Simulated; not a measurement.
# Ga2Ba2Ge2H2, r2SCAN: a self-consistent calculation at fixed positions

Program: an electronic-structure code (development build), plane waves with its own PAW datasets. The cell is strained, with displaced atoms. It was generated, and needn't be a real material.

## Input

Lengths are in Å, energies in eV and positions fractional. Keys for the starting density, mixing and convergence are left out.

```yaml
crystal:
  lattice:
    - [2.149723, 3.773883, -5.203161]
    - [-2.145753, 3.752263, -0.013902]
    - [2.171582, 3.747848, 5.193512]
  atoms:
    - { symbol: Ga, position: [0.089014, 0.629052, 0.615815] }
    - { symbol: Ga, position: [0.573078, 0.608327, 0.113651] }
    - { symbol: Ba, position: [0.955752, 0.047715, 0.970032] }
    - { symbol: Ba, position: [0.478153, 0.06264, 0.509211] }
    - { symbol: Ge, position: [0.422455, 0.320924, 0.894197] }
    - { symbol: Ge, position: [0.918731, 0.331351, 0.367079] }
    - { symbol: H, position: [0.356875, 0.681423, 0.230878] }
    - { symbol: H, position: [0.904454, 0.662739, 0.786746] }
kpoints:
  mp_grid: { grid: [3, 5, 3], shift: [0.5, 0.0, 0.5] }
magnetization:
  spin_polarized: false
scf:
  occupations: { method: gaussian, width: 0.0796 }
  lower_state_search: "off"
hamiltonian:
  pseudopotentials: { kind: paw }
  xc: r2scan
basis:
  ecutwfc: 500
```

## Result

- Free energy: -28150.8738 eV per cell, -3518.8592 eV per atom (its zero depends on the PAW datasets)
- Energy extrapolated to zero smearing: -28150.8726 eV per cell
- Valence electrons: 76
- k-points at the start of the run: 23
- Spin: not polarised

Electrons near each atom are the smooth valence density's integral over a sphere (radii in Å: Ga 1.40, Ba 1.40, Ge 1.40, H 0.66). The spheres may overlap, only waves up to 11 Å⁻¹ are summed, and the values aren't ionic charges.

| Atom | Electrons |
|---|---|
| Ga 1 | 12.11 |
| Ga 2 | 12.22 |
| Ba 3 | 7.40 |
| Ba 4 | 7.40 |
| Ge 5 | 13.12 |
| Ge 6 | 13.02 |
| H 7 | 0.67 |
| H 8 | 0.69 |

Long-wave Fourier components of the smooth valence density, as its integral over the cell times exp(-iG·r), in electrons:

| h k l | d, Å | Re | Im |
|---|---|---|---|
| 0 0 1 | 6.078 | 1.81 | 0.33 |
| 1 0 0 | 6.071 | -0.70 | 0.04 |
| 1 0 -1 | 5.198 | -31.1 | 1.97 |
| 1 1 0 | 4.000 | 2.02 | 2.10 |
| 0 1 1 | 3.982 | -2.20 | 1.38 |
| 1 1 1 | 3.756 | -14.5 | -4.97 |
| 1 0 1 | 3.743 | -5.68 | 2.07 |
| 0 1 0 | 3.730 | -16.7 | -7.51 |
| 1 0 -2 | 3.146 | -1.71 | -3.55 |
| 2 0 -1 | 3.143 | 0.21 | 2.75 |
| 2 1 0 | 3.052 | 18.7 | 0.54 |
| 1 1 -1 | 3.039 | 35.9 | 5.30 |
| 0 0 2 | 3.039 | 8.95 | 2.20 |
| 0 1 2 | 3.038 | 34.2 | 2.04 |

This state isn't known to be the ground state.
